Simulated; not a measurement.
# HgO2Cs2, PBE: a self-consistent calculation at fixed positions

Program: an electronic-structure code (development build), plane waves with its own PAW datasets. The cell is a known structure type with other elements put in, then strained and with its atoms displaced. It was generated, and needn't be a real material.

## Input

Lengths are in Å, energies in eV and positions fractional. Keys for the starting density, mixing and convergence are left out.

```yaml
crystal:
  lattice:
    - [0.083404, 4.261965, 0.020514]
    - [4.1754, 0.083404, 0.003348]
    - [2.123644, 2.137399, -7.701878]
  atoms:
    - { symbol: Hg, position: [0.03561, 0.005057, 0.011438] }
    - { symbol: O, position: [0.128704, 0.099719, 0.715742] }
    - { symbol: O, position: [0.885164, 0.873712, 0.272516] }
    - { symbol: Cs, position: [0.339822, 0.360158, 0.341233] }
    - { symbol: Cs, position: [0.651833, 0.651255, 0.672409] }
kpoints:
  mp_grid: { grid: [5, 5, 3], shift: [0.0, 0.5, 0.0] }
magnetization:
  spin_polarized: false
scf:
  occupations: { method: fermi_dirac, width: 0.0149 }
  lower_state_search: "off"
hamiltonian:
  pseudopotentials: { kind: paw }
  xc: pbe
basis:
  ecutwfc: 420
```

## Result

- Free energy: -26289.3349 eV per cell, -5257.8670 eV per atom (its zero depends on the PAW datasets)
- Energy extrapolated to zero smearing: -26289.3349 eV per cell
- Valence electrons: 50
- k-points at the start of the run: 38
- Spin: not polarised

Electrons near each atom are the smooth valence density's integral over a sphere (radii in Å: Hg 1.40, O 0.95, Cs 1.40). The spheres may overlap, only waves up to 11 Å⁻¹ are summed, and the values aren't ionic charges.

| Atom | Electrons |
|---|---|
| Hg 1 | 18.60 |
| O 2 | 5.46 |
| O 3 | 5.54 |
| Cs 4 | 6.72 |
| Cs 5 | 6.72 |

Long-wave Fourier components of the smooth valence density, as the integral over the cell of the density times exp(-iG·r), in electrons:

| h k l | d, Å | Re | Im |
|---|---|---|---|
| 0 0 1 | 7.713 | 8.70 | -1.02 |
| 1 0 0 | 4.116 | 17.2 | -3.89 |
| 1 0 1 | 4.096 | 16.3 | -4.39 |
| 0 1 0 | 4.029 | 17.3 | 0.37 |
| 0 1 1 | 4.027 | 16.8 | -0.63 |
| 0 0 2 | 3.857 | 0.26 | -2.45 |
| 1 0 -1 | 3.295 | 12.6 | -0.95 |
| 1 0 2 | 3.265 | 10.7 | -5.45 |
| 0 1 -1 | 3.242 | 12.8 | 0.23 |
| 0 1 2 | 3.238 | 11.0 | -4.49 |
| 1 1 1 | 3.042 | 26.6 | -3.71 |
| 1 -1 0 | 2.924 | 26.3 | -3.10 |
| 1 1 0 | 2.837 | 10.6 | -2.93 |
| 1 1 2 | 2.822 | 3.60 | -4.67 |

This state isn't known to be the ground state.
